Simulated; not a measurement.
# Sb2Au2Na4, PBE: a self-consistent calculation at fixed positions

Program: an electronic-structure code (development build), plane waves with its own PAW datasets. The cell is strained, with displaced atoms. It was generated, and needn't be a real material.

## Input

Lengths are in Å, energies in eV and positions fractional. Keys for the starting density, mixing and convergence are left out.

```yaml
crystal:
  lattice:
    - [4.602404, 3.626617, -0.03788]
    - [4.740215, -3.795719, 0.002525]
    - [0.022255, 0.03121, -6.021811]
  atoms:
    - { symbol: Sb, position: [0.207209, 0.779559, 0.749877] }
    - { symbol: Sb, position: [0.80361, 0.209498, 0.240609] }
    - { symbol: Au, position: [0.509034, 0.491732, 0.006061] }
    - { symbol: Au, position: [0.516808, 0.477247, 0.503608] }
    - { symbol: Na, position: [0.6445, 0.991209, 0.74474] }
    - { symbol: Na, position: [0.343893, 0.005899, 0.270409] }
    - { symbol: Na, position: [0.984501, 0.667558, 0.227787] }
    - { symbol: Na, position: [0.003071, 0.344922, 0.737315] }
kpoints:
  mp_grid: { grid: [3, 3, 3], shift: [0.5, 0.5, 0.5] }
magnetization:
  spin_polarized: false
scf:
  occupations: { method: fermi_dirac }
  lower_state_search: "off"
hamiltonian:
  pseudopotentials: { kind: paw }
  xc: pbe
basis:
  ecutwfc: 420
```

## Result

- Free energy: -45216.9446 eV per cell, -5652.1181 eV per atom (its zero depends on the PAW datasets)
- Energy extrapolated to zero smearing: -45216.9443 eV per cell
- Valence electrons: 104
- k-points at the start of the run: 14
- Spin: not polarised

Electrons near each atom are the smooth valence density's integral over a sphere (radii in Å: Sb 1.40, Au 1.40, Na 1.40). The spheres may overlap, only waves up to 11 Å⁻¹ are summed, and the values aren't ionic charges.

| Atom | Electrons |
|---|---|
| Sb 1 | 13.20 |
| Sb 2 | 13.28 |
| Au 3 | 17.88 |
| Au 4 | 17.88 |
| Na 5 | 8.25 |
| Na 6 | 8.24 |
| Na 7 | 8.24 |
| Na 8 | 8.25 |

Long-wave Fourier components of the smooth valence density, as the integral over the cell of the density times exp(-iG·r), in electrons:

| h k l | d, Å | Re | Im |
|---|---|---|---|
| 0 0 1 | 6.021 | -0.07 | -0.10 |
| 0 1 0 | 5.915 | -19.9 | -2.56 |
| 1 0 0 | 5.707 | -18.7 | 2.69 |
| 1 1 0 | 4.669 | 36.0 | 0.08 |
| 0 1 -1 | 4.228 | 8.73 | 3.11 |
| 0 1 1 | 4.212 | -11.4 | 1.12 |
| 1 0 1 | 4.170 | 11.5 | -0.27 |
| 1 0 -1 | 4.115 | -8.78 | 1.50 |
| 1 -1 0 | 3.709 | -5.83 | -4.41 |
| 1 1 1 | 3.704 | -0.20 | 0.45 |
| 1 1 -1 | 3.676 | 2.27 | 1.99 |
| 1 -1 1 | 3.174 | -13.3 | -0.93 |
| 1 -1 -1 | 3.143 | 14.0 | 3.38 |
| 0 0 2 | 3.011 | -20.3 | -4.15 |

This state isn't known to be the ground state.
